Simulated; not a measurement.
# Cl6Sc2Cs2, PBEsol with spin-orbit coupling: a self-consistent calculation at fixed positions

Program: an electronic-structure code (development build), plane waves with its own PAW datasets. The cell is strained, with displaced atoms. It was generated, and needn't be a real material.

## Input

Lengths are in Å, energies in eV and positions fractional. Keys for the starting density, mixing and convergence are left out.

```yaml
crystal:
  lattice:
    - [7.482445, -0.032013, -0.008201]
    - [-3.768947, 6.42395, -0.141967]
    - [-0.006745, -0.138717, 5.988935]
  atoms:
    - { symbol: Cl, position: [0.162621, 0.850218, 0.259989] }
    - { symbol: Cl, position: [0.320353, 0.156623, 0.758936] }
    - { symbol: Cl, position: [0.168829, 0.319279, 0.245477] }
    - { symbol: Cl, position: [0.841426, 0.162132, 0.739004] }
    - { symbol: Cl, position: [0.671979, 0.826317, 0.25287] }
    - { symbol: Cl, position: [0.83528, 0.675564, 0.751431] }
    - { symbol: Sc, position: [0.994058, 0.998046, 0.00123] }
    - { symbol: Sc, position: [0.999943, 0.994, 0.497519] }
    - { symbol: Cs, position: [0.339305, 0.67739, 0.744307] }
    - { symbol: Cs, position: [0.660137, 0.332686, 0.246621] }
kpoints:
  mp_grid: { grid: [3, 3, 3], shift: [0.0, 0.5, 0.5] }
magnetization:
  noncollinear: true
  spin_orbit: true
scf:
  occupations: { method: fermi_dirac, width: 0.0198 }
hamiltonian:
  pseudopotentials: { kind: paw_fr }
  xc: pbesol
basis:
  ecutwfc: 420
```

## Result

- Free energy: -21787.6735 eV per cell, -2178.7674 eV per atom (its zero depends on the PAW datasets)
- Energy extrapolated to zero smearing: -21787.6677 eV per cell
- Valence electrons: 82
- k-points at the start of the run: 14
- Spin: spinor wavefunctions, with every site's spin moment under 0.01 μB

Electrons near each atom are the smooth valence density's integral over a sphere (radii in Å: Cl 1.28, Sc 1.40, Cs 1.40). The spheres may overlap, only waves up to 11 Å⁻¹ are summed, and the values aren't ionic charges.

| Atom | Electrons |
|---|---|
| Cl 1 | 6.27 |
| Cl 2 | 6.24 |
| Cl 3 | 6.25 |
| Cl 4 | 6.24 |
| Cl 5 | 6.24 |
| Cl 6 | 6.25 |
| Sc 7 | 9.75 |
| Sc 8 | 9.78 |
| Cs 9 | 6.67 |
| Cs 10 | 6.67 |

Long-wave Fourier components of the smooth valence density, as its integral over the cell times exp(-iG·r), in electrons:

| h k l | d, Å | Re | Im |
|---|---|---|---|
| 1 -1 0 | 6.485 | 20.6 | -0.87 |
| 1 0 0 | 6.436 | 18.7 | 0.05 |
| 0 1 0 | 6.403 | 20.1 | 0.64 |
| 0 0 1 | 5.984 | -0.43 | -0.22 |
| 0 1 -1 | 4.476 | 0.74 | -0.95 |
| 1 -1 1 | 4.445 | -0.67 | -1.28 |
| 1 0 -1 | 4.439 | -0.67 | -0.18 |
| 1 -1 -1 | 4.352 | 1.68 | 1.23 |
| 1 0 1 | 4.328 | -0.03 | 0.36 |
| 0 1 1 | 4.275 | -1.23 | -0.74 |
| 2 -1 0 | 3.741 | 14.5 | 0.04 |
| 1 -2 0 | 3.721 | 14.6 | -0.84 |
| 1 1 0 | 3.694 | 14.3 | -0.79 |
| 2 -2 0 | 3.242 | -1.20 | -0.34 |

A later search on this cell and these settings reached a state 1.2 meV per atom lower, so the state above isn't the ground state.
